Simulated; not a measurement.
# F6FeSn, r2SCAN with spin-orbit coupling: a self-consistent calculation at fixed positions

Program: an electronic-structure code (development build), plane waves with its own PAW datasets. The cell is strained, with displaced atoms. It was generated, and needn't be a real material.

## Input

Lengths are in Å, energies in eV and positions fractional. Keys for the starting density, mixing and convergence are left out.

```yaml
crystal:
  lattice:
    - [5.196773, -0.000289, -0.003218]
    - [-2.598637, 4.492714, -0.002611]
    - [-2.601333, 1.493334, 4.601883]
  atoms:
    - { symbol: F, position: [0.451084, 0.02828, 0.248011] }
    - { symbol: F, position: [0.019086, 0.196107, 0.226693] }
    - { symbol: F, position: [0.83577, 0.533486, 0.304559] }
    - { symbol: F, position: [0.56513, 0.004412, 0.76369] }
    - { symbol: F, position: [0.992922, 0.820692, 0.739345] }
    - { symbol: F, position: [0.208865, 0.428834, 0.72995] }
    - { symbol: Fe, position: [0.518312, 0.545719, 0.503296] }
    - { symbol: Sn, position: [0.9715, 0.992718, 0.941973] }
kpoints:
  mp_grid: { grid: [4, 4, 4], shift: [0.0, 0.5, 0.0] }
magnetization:
  noncollinear: true
  spin_orbit: true
scf:
  occupations: { method: fermi_dirac }
hamiltonian:
  pseudopotentials: { kind: paw_fr }
  xc: r2scan
basis:
  ecutwfc: 500
```

## Result

- Free energy: -15367.7364 eV per cell, -1920.9671 eV per atom (its zero depends on the PAW datasets)
- Energy extrapolated to zero smearing: -15367.7352 eV per cell
- Valence electrons: 72
- k-points at the start of the run: 32
- Spin: spinor wavefunctions, with every site's spin moment under 0.01 μB

Electrons near each atom are the smooth valence density's integral over a sphere (radii in Å: F 0.96, Fe 1.40, Sn 1.40). The spheres may overlap, only waves up to 11 Å⁻¹ are summed, and the values aren't ionic charges.

| Atom | Electrons |
|---|---|
| F 1 | 6.65 |
| F 2 | 6.67 |
| F 3 | 6.64 |
| F 4 | 6.75 |
| F 5 | 6.81 |
| F 6 | 6.73 |
| Fe 7 | 14.60 |
| Sn 8 | 12.80 |

Long-wave Fourier components of the smooth valence density, as its integral over the cell times exp(-iG·r), in electrons:

| h k l | d, Å | Re | Im |
|---|---|---|---|
| 0 0 1 | 4.602 | -5.41 | 4.11 |
| 1 -1 -1 | 4.277 | 3.07 | -5.19 |
| 1 0 0 | 4.274 | 2.47 | 2.70 |
| 0 1 0 | 4.274 | 2.94 | 1.16 |
| 1 0 -1 | 3.772 | 14.7 | -2.70 |
| 1 -1 0 | 3.769 | 15.2 | 3.12 |
| 0 1 1 | 3.762 | 15.5 | -0.66 |
| 0 1 -1 | 2.739 | 27.3 | -7.06 |
| 1 -1 -2 | 2.739 | 16.9 | 0.57 |
| 1 0 1 | 2.736 | 20.5 | 0.67 |
| 2 -1 -1 | 2.598 | 4.61 | 0.56 |
| 1 -2 -1 | 2.595 | 3.97 | 6.37 |
| 1 1 0 | 2.595 | 3.32 | -1.14 |
| 1 0 -2 | 2.355 | -3.49 | -0.17 |

A later search on this cell and these settings reached a lower state, so the state above isn't the ground state.
